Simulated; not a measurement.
# Mg4Nd4Sr4, r2SCAN: a self-consistent calculation at fixed positions

Program: an electronic-structure code (development build), plane waves with its own PAW datasets. The cell is a known structure type with other elements put in, then strained and with its atoms displaced. It was generated, and needn't be a real material.

## Input

Lengths are in Å, energies in eV and positions fractional. Keys for the starting density, mixing and convergence are left out.

```yaml
crystal:
  lattice:
    - [8.246325, -0.08647, -0.181922]
    - [-0.052009, 5.195669, -0.0718]
    - [-0.194599, -0.127694, 9.227818]
  atoms:
    - { symbol: Mg, position: [0.645839, 0.237717, 0.067182] }
    - { symbol: Mg, position: [0.858832, 0.747385, 0.567246] }
    - { symbol: Mg, position: [0.149879, 0.244475, 0.436933] }
    - { symbol: Mg, position: [0.346649, 0.745425, 0.937732] }
    - { symbol: Nd, position: [0.272414, 0.237872, 0.115288] }
    - { symbol: Nd, position: [0.221535, 0.73344, 0.60421] }
    - { symbol: Nd, position: [0.778115, 0.241858, 0.401056] }
    - { symbol: Nd, position: [0.711792, 0.741808, 0.89216] }
    - { symbol: Sr, position: [0.51025, 0.258032, 0.688254] }
    - { symbol: Sr, position: [0.979271, 0.756542, 0.187352] }
    - { symbol: Sr, position: [0.009294, 0.246277, 0.813621] }
    - { symbol: Sr, position: [0.496302, 0.738644, 0.315283] }
kpoints:
  mp_grid: { grid: [3, 4, 2], shift: [0.0, 0.0, 0.5] }
magnetization:
  spin_polarized: false
scf:
  occupations: { method: fermi_dirac, width: 0.0324 }
  lower_state_search: standard
hamiltonian:
  pseudopotentials: { kind: paw }
  xc: r2scan
basis:
  ecutwfc: 500
```

## Result

- Free energy: -51291.5349 eV per cell, -4274.2946 eV per atom (its zero depends on the PAW datasets)
- Energy extrapolated to zero smearing: -51291.3809 eV per cell
- Valence electrons: 136
- k-points at the start of the run: 12
- Spin: not polarised

Electrons near each atom are the smooth valence density's integral over a sphere (radii in Å: Mg 1.40, Nd 1.40, Sr 1.40). The spheres may overlap, only waves up to 11 Å⁻¹ are summed, and the values aren't ionic charges.

| Atom | Electrons |
|---|---|
| Mg 1 | 8.97 |
| Mg 2 | 9.00 |
| Mg 3 | 9.00 |
| Mg 4 | 8.97 |
| Nd 5 | 11.58 |
| Nd 6 | 11.59 |
| Nd 7 | 11.60 |
| Nd 8 | 11.59 |
| Sr 9 | 8.06 |
| Sr 10 | 8.05 |
| Sr 11 | 8.04 |
| Sr 12 | 8.05 |

Long-wave Fourier components of the smooth valence density, as its integral over the cell times exp(-iG·r), in electrons:

| h k l | d, Å | Re | Im |
|---|---|---|---|
| 0 0 1 | 9.219 | -1.02 | -0.10 |
| 1 0 0 | 8.239 | 0.01 | 0.18 |
| 1 0 -1 | 6.281 | -14.0 | 0.11 |
| 1 0 1 | 6.014 | -14.4 | 0.06 |
| 0 1 0 | 5.193 | -0.13 | -0.01 |
| 0 0 2 | 4.609 | 12.8 | -0.71 |
| 0 1 -1 | 4.580 | 13.6 | 2.77 |
| 0 1 1 | 4.471 | -10.9 | -1.62 |
| 1 -1 0 | 4.436 | 1.34 | 0.94 |
| 1 1 0 | 4.352 | 0.57 | 0.35 |
| 2 0 0 | 4.120 | -17.5 | -1.32 |
| 1 0 -2 | 4.099 | 14.4 | 0.96 |
| 1 1 -1 | 4.008 | -4.02 | -2.60 |
| 1 -1 1 | 3.999 | 3.11 | -1.53 |

This state isn't known to be the ground state.
